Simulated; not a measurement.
# Cs2NaVCl6, PBE: a self-consistent calculation at fixed positions

Program: an electronic-structure code (development build), plane waves with its own PAW datasets. The cell matches entry 4514492 of the Crystallography Open Database, at 1.001 times its volume per atom.

## Input

Lengths are in Å, energies in eV and positions fractional. Keys for the starting density, mixing and convergence are left out.

```yaml
crystal:
  lattice:
    - [0.0, 5.176083, 5.176083]
    - [5.176083, 0.0, 5.176083]
    - [5.176083, 5.176083, 0.0]
  atoms:
    - { symbol: Cs, position: [0.25, 0.25, 0.25] }
    - { symbol: Cs, position: [0.75, 0.75, 0.75] }
    - { symbol: Na, position: [0.5, 0.5, 0.5] }
    - { symbol: V, position: [0.0, 0.0, 0.0] }
    - { symbol: Cl, position: [0.23135, 0.76865, 0.76865] }
    - { symbol: Cl, position: [0.76865, 0.23135, 0.76865] }
    - { symbol: Cl, position: [0.76865, 0.23135, 0.23135] }
    - { symbol: Cl, position: [0.23135, 0.76865, 0.23135] }
    - { symbol: Cl, position: [0.76865, 0.76865, 0.23135] }
    - { symbol: Cl, position: [0.23135, 0.23135, 0.76865] }
kpoints:
  mp_grid: { grid: [3, 3, 3], shift: [0.0, 0.0, 0.0] }
magnetization:
  spin_polarized: false
scf:
  occupations: { method: fermi_dirac }
  lower_state_search: "off"
hamiltonian:
  pseudopotentials: { kind: paw }
  xc: pbe
basis:
  ecutwfc: 420
```

## Result

- Free energy: -22233.7556 eV per cell, -2223.3756 eV per atom (its zero depends on the PAW datasets)
- Energy extrapolated to zero smearing: -22233.5752 eV per cell
- Valence electrons: 82
- k-points at the start of the run: 4
- Spin: not polarised

Electrons near each atom are the smooth valence density's integral over a sphere (radii in Å: Cs 1.40, Na 1.40, V 1.40, Cl 1.28). The spheres may overlap, only waves up to 11 Å⁻¹ are summed, and the values aren't ionic charges.

| Atom | Electrons |
|---|---|
| Cs 1 | 6.69 |
| Cs 2 | 6.69 |
| Na 3 | 8.25 |
| V 4 | 12.09 |
| Cl 5 | 6.24 |
| Cl 6 | 6.24 |
| Cl 7 | 6.24 |
| Cl 8 | 6.24 |
| Cl 9 | 6.24 |
| Cl 10 | 6.24 |

Long-wave Fourier components of the smooth valence density, as its integral over the cell times exp(-iG·r), in electrons:

| h k l | d, Å | Re | Im |
|---|---|---|---|
| 0 0 1 | 5.977 | 7.40 | 0.00 |
| 0 1 0 | 5.977 | 7.40 | 0.00 |
| 1 0 0 | 5.977 | 7.40 | 0.00 |
| 1 1 1 | 5.977 | 7.40 | 0.00 |
| 0 1 1 | 5.176 | 18.2 | 0.00 |
| 1 0 1 | 5.176 | 18.2 | 0.00 |
| 1 1 0 | 5.176 | 18.2 | 0.00 |
| 1 2 1 | 3.660 | 16.3 | 0.00 |
| 2 1 1 | 3.660 | 16.3 | 0.00 |
| 0 1 -1 | 3.660 | 16.3 | 0.00 |
| 1 0 -1 | 3.660 | 16.3 | 0.00 |
| 1 1 2 | 3.660 | 16.3 | 0.00 |
| 1 -1 0 | 3.660 | 16.3 | 0.00 |
| 0 1 2 | 3.121 | 0.88 | 0.00 |

This state isn't known to be the ground state.
